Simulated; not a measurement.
# Li4Ge4Be4, RPBE: a self-consistent calculation at fixed positions

Program: an electronic-structure code (development build), plane waves with its own PAW datasets. The cell is a known structure type with other elements put in, at an estimated volume. It was generated, and needn't be a real material.

## Input

Lengths are in Å, energies in eV and positions fractional. Keys for the starting density, mixing and convergence are left out.

```yaml
crystal:
  lattice:
    - [6.163982, 0.0, 0.0]
    - [0.0, 3.602649, 0.0]
    - [0.0, 0.0, 7.146121]
  atoms:
    - { symbol: Li, position: [0.1377, 0.25, 0.0574] }
    - { symbol: Li, position: [0.3623, 0.75, 0.5574] }
    - { symbol: Li, position: [0.6377, 0.25, 0.4426] }
    - { symbol: Li, position: [0.8623, 0.75, 0.9426] }
    - { symbol: Ge, position: [0.269, 0.25, 0.3756] }
    - { symbol: Ge, position: [0.231, 0.75, 0.8756] }
    - { symbol: Ge, position: [0.769, 0.25, 0.1244] }
    - { symbol: Ge, position: [0.731, 0.75, 0.6244] }
    - { symbol: Be, position: [0.0276, 0.25, 0.678] }
    - { symbol: Be, position: [0.4724, 0.75, 0.178] }
    - { symbol: Be, position: [0.5276, 0.25, 0.822] }
    - { symbol: Be, position: [0.9724, 0.75, 0.322] }
kpoints:
  mp_grid: { grid: [3, 5, 3], shift: [0.0, 0.0, 0.0] }
magnetization:
  spin_polarized: false
scf:
  occupations: { method: fermi_dirac, width: 0.0132 }
  lower_state_search: "off"
hamiltonian:
  pseudopotentials: { kind: paw }
  xc: rpbe
basis:
  ecutwfc: 420
```

## Result

- Free energy: -18395.0413 eV per cell, -1532.9201 eV per atom (its zero depends on the PAW datasets)
- Energy extrapolated to zero smearing: -18395.0391 eV per cell
- Valence electrons: 76
- k-points at the start of the run: 12
- Spin: not polarised

Electrons near each atom are the smooth valence density's integral over a sphere (radii in Å: Li 1.40, Ge 1.40, Be 1.31). The spheres may overlap, only waves up to 11 Å⁻¹ are summed, and the values aren't ionic charges.

| Atom | Electrons |
|---|---|
| Li 1 | 3.43 |
| Li 2 | 3.43 |
| Li 3 | 3.43 |
| Li 4 | 3.43 |
| Ge 5 | 13.02 |
| Ge 6 | 13.02 |
| Ge 7 | 13.02 |
| Ge 8 | 13.02 |
| Be 9 | 1.53 |
| Be 10 | 1.53 |
| Be 11 | 1.53 |
| Be 12 | 1.53 |

Long-wave Fourier components of the smooth valence density, as its integral over the cell times exp(-iG·r), in electrons:

| h k l | d, Å | Re | Im |
|---|---|---|---|
| 1 0 1 | 4.668 | 7.79 | 0.00 |
| 1 0 -1 | 4.668 | 7.79 | 0.00 |
| 0 0 2 | 3.573 | 4.75 | 0.00 |
| 0 1 1 | 3.217 | -29.0 | 0.00 |
| 0 1 -1 | 3.217 | 29.0 | 0.00 |
| 1 0 2 | 3.091 | 34.9 | 0.00 |
| 1 0 -2 | 3.091 | -34.9 | 0.00 |
| 2 0 0 | 3.082 | -37.4 | 0.00 |
| 1 1 1 | 2.852 | 21.4 | 0.00 |
| 1 1 -1 | 2.852 | 21.4 | 0.00 |
| 1 -1 1 | 2.852 | -21.4 | 0.00 |
| 1 -1 -1 | 2.852 | -21.4 | 0.00 |
| 2 0 1 | 2.830 | 4.16 | 0.00 |
| 2 0 -1 | 2.830 | -4.16 | 0.00 |

This state isn't known to be the ground state.
